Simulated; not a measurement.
# EuP2Sr2, r2SCAN: a self-consistent calculation at fixed positions

Program: an electronic-structure code (development build), plane waves with its own PAW datasets. The cell is a known structure type with other elements put in, then strained and with its atoms displaced. It was generated, and needn't be a real material.

## Input

Lengths are in Å, energies in eV and positions fractional. Keys for the starting density, mixing and convergence are left out.

```yaml
crystal:
  lattice:
    - [2.198144, 3.901279, 0.018998]
    - [-2.243137, 3.927257, 0.026059]
    - [-0.011988, 0.044166, 7.666993]
  atoms:
    - { symbol: Eu, position: [0.000292, 0.994472, 0.007933] }
    - { symbol: P, position: [0.32039, 0.33731, 0.266419] }
    - { symbol: P, position: [0.663525, 0.669475, 0.74826] }
    - { symbol: Sr, position: [0.337349, 0.317085, 0.632881] }
    - { symbol: Sr, position: [0.657943, 0.670137, 0.369382] }
kpoints:
  mp_grid: { grid: [5, 5, 3], shift: [0.5, 0.5, 0.0] }
magnetization:
  spin_polarized: false
scf:
  occupations: { method: fermi_dirac }
  lower_state_search: standard
hamiltonian:
  pseudopotentials: { kind: paw }
  xc: r2scan
basis:
  ecutwfc: 500
```

## Result

- Free energy: -17405.7000 eV per cell, -3481.1400 eV per atom (its zero depends on the PAW datasets)
- Valence electrons: 47
- Spin: not polarised

Electrons near each atom are the smooth valence density's integral over a sphere (radii in Å: Eu 1.40, P 1.39, Sr 1.40). The spheres may overlap, only waves up to 11 Å⁻¹ are summed, and the values aren't ionic charges.

| Atom | Electrons |
|---|---|
| Eu 1 | 14.64 |
| P 2 | 4.71 |
| P 3 | 4.66 |
| Sr 4 | 8.30 |
| Sr 5 | 8.30 |

Long-wave Fourier components of the smooth valence density, as its integral over the cell times exp(-iG·r), in electrons:

| h k l | d, Å | Re | Im |
|---|---|---|---|
| 0 0 1 | 7.667 | 3.02 | -0.64 |
| 1 1 0 | 3.914 | 2.32 | -0.04 |
| 0 1 0 | 3.882 | 3.35 | 0.25 |
| 1 0 0 | 3.844 | 2.49 | -0.27 |
| 0 0 2 | 3.833 | 4.62 | -0.59 |
| 1 1 1 | 3.502 | 12.4 | -0.41 |
| 0 1 1 | 3.475 | 17.1 | 0.46 |
| 1 1 -1 | 3.470 | 17.3 | 1.24 |
| 0 1 -1 | 3.452 | 11.4 | 0.83 |
| 1 0 1 | 3.440 | 17.2 | -0.49 |
| 1 0 -1 | 3.432 | 12.5 | 0.90 |
| 1 1 2 | 2.755 | 17.6 | -0.38 |
| 0 1 2 | 2.739 | 3.48 | -0.95 |
| 1 1 -2 | 2.723 | 3.83 | 0.92 |

This state isn't known to be the ground state.
